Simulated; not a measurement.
# Sm2O12Ba4Re2, PBE: a self-consistent calculation at fixed positions

Program: an electronic-structure code (development build), plane waves with its own PAW datasets. The cell is strained, with displaced atoms. It was generated, and needn't be a real material.

## Input

Lengths are in Å, energies in eV and positions fractional. Keys for the starting density, mixing and convergence are left out.

```yaml
crystal:
  lattice:
    - [-4.258512, 0.019444, 4.419865]
    - [4.128529, 0.094878, 4.289881]
    - [0.075435, 8.884996, 0.114322]
  atoms:
    - { symbol: Sm, position: [0.978819, 0.005498, 0.506061], spin: 5.0 }
    - { symbol: Sm, position: [0.491232, 0.487493, 0.994062], spin: 5.0 }
    - { symbol: O, position: [0.26241, 0.778203, 0.494471] }
    - { symbol: O, position: [0.783577, 0.248992, 0.985748] }
    - { symbol: O, position: [0.986838, 0.022791, 0.247593] }
    - { symbol: O, position: [0.533044, 0.469087, 0.747417] }
    - { symbol: O, position: [0.259469, 0.758155, 0.007495] }
    - { symbol: O, position: [0.72615, 0.253544, 0.514987] }
    - { symbol: O, position: [0.99049, 0.012536, 0.753925] }
    - { symbol: O, position: [0.497583, 0.514993, 0.27887] }
    - { symbol: O, position: [0.273687, 0.230286, 0.997092] }
    - { symbol: O, position: [0.738037, 0.717425, 0.508294] }
    - { symbol: O, position: [0.24415, 0.292879, 0.525269] }
    - { symbol: O, position: [0.761211, 0.713833, 0.030131] }
    - { symbol: Ba, position: [0.005063, 0.52227, 0.268597] }
    - { symbol: Ba, position: [0.531882, 0.973904, 0.756344] }
    - { symbol: Ba, position: [0.969735, 0.467118, 0.751075] }
    - { symbol: Ba, position: [0.488864, 0.962834, 0.261008] }
    - { symbol: Re, position: [0.017872, 0.013869, 0.007006], spin: 2.0 }
    - { symbol: Re, position: [0.489947, 0.503429, 0.500348], spin: 2.0 }
kpoints:
  mp_grid: { grid: [3, 3, 2], shift: [0.0, 0.5, 0.0] }
magnetization:
  spin_polarized: true
scf:
  occupations: { method: fermi_dirac }
hamiltonian:
  pseudopotentials: { kind: paw }
  xc: pbe
basis:
  ecutwfc: 420
```

## Result

- Free energy: -68849.6819 eV per cell, -3442.4841 eV per atom (its zero depends on the PAW datasets)
- Energy extrapolated to zero smearing: -68849.4539 eV per cell
- Valence electrons: 174
- k-points at the start of the run: 10
- Spin: collinear
- Total spin moment of the cell: about 13.9 μB

Electrons near each atom are the smooth valence density's integral over a sphere (radii in Å: Sm 1.40, O 0.95, Ba 1.40, Re 1.40). The spheres may overlap, only waves up to 11 Å⁻¹ are summed, and the values aren't ionic charges. The spin moments are the program's own, from other spheres that don't overlap.

| Atom | Electrons | Spin moment, μB |
|---|---|---|
| Sm 1 | 14.07 | 4.83 |
| Sm 2 | 14.15 | 4.74 |
| O 3 | 5.66 | 0.01 |
| O 4 | 5.68 | 0.06 |
| O 5 | 5.60 | 0.03 |
| O 6 | 5.64 | -0.01 |
| O 7 | 5.67 | -0.01 |
| O 8 | 5.70 | -0.01 |
| O 9 | 5.62 | 0.01 |
| O 10 | 5.65 | 0.07 |
| O 11 | 5.68 | 0.01 |
| O 12 | 5.67 | 0.01 |
| O 13 | 5.63 | 0.04 |
| O 14 | 5.57 | -0.01 |
| Ba 15 | 7.33 | 0.01 |
| Ba 16 | 7.33 | 0.01 |
| Ba 17 | 7.38 | 0.01 |
| Ba 18 | 7.35 | 0.01 |
| Re 19 | 13.46 | 1.03 |
| Re 20 | 13.78 | 0.79 |

Long-wave Fourier components of the smooth valence density, as its integral over the cell times exp(-iG·r), in electrons:

| h k l | d, Å | Re | Im |
|---|---|---|---|
| 0 0 1 | 8.882 | -2.10 | 1.60 |
| 1 0 0 | 6.133 | -1.06 | 2.81 |
| 0 1 0 | 5.947 | -2.05 | -1.78 |
| 1 0 1 | 5.059 | -2.99 | -3.32 |
| 1 0 -1 | 5.034 | 5.20 | -2.38 |
| 0 1 1 | 5.014 | 8.82 | -2.79 |
| 0 1 -1 | 4.873 | -5.30 | -1.70 |
| 0 0 2 | 4.441 | 42.8 | -0.73 |
| 1 1 0 | 4.352 | 43.5 | -6.01 |
| 1 -1 0 | 4.192 | 41.9 | 2.70 |
| 1 1 1 | 3.950 | -0.51 | -2.45 |
| 1 1 -1 | 3.868 | -0.69 | -4.26 |
| 1 -1 -1 | 3.817 | -0.86 | -4.35 |
| 1 -1 1 | 3.764 | 0.90 | -4.16 |

A later search on this cell and these settings reached a state 1.9 meV per atom lower, so the state above isn't the ground state. An open f shell has many self-consistent states, and a run often ends in a higher one.
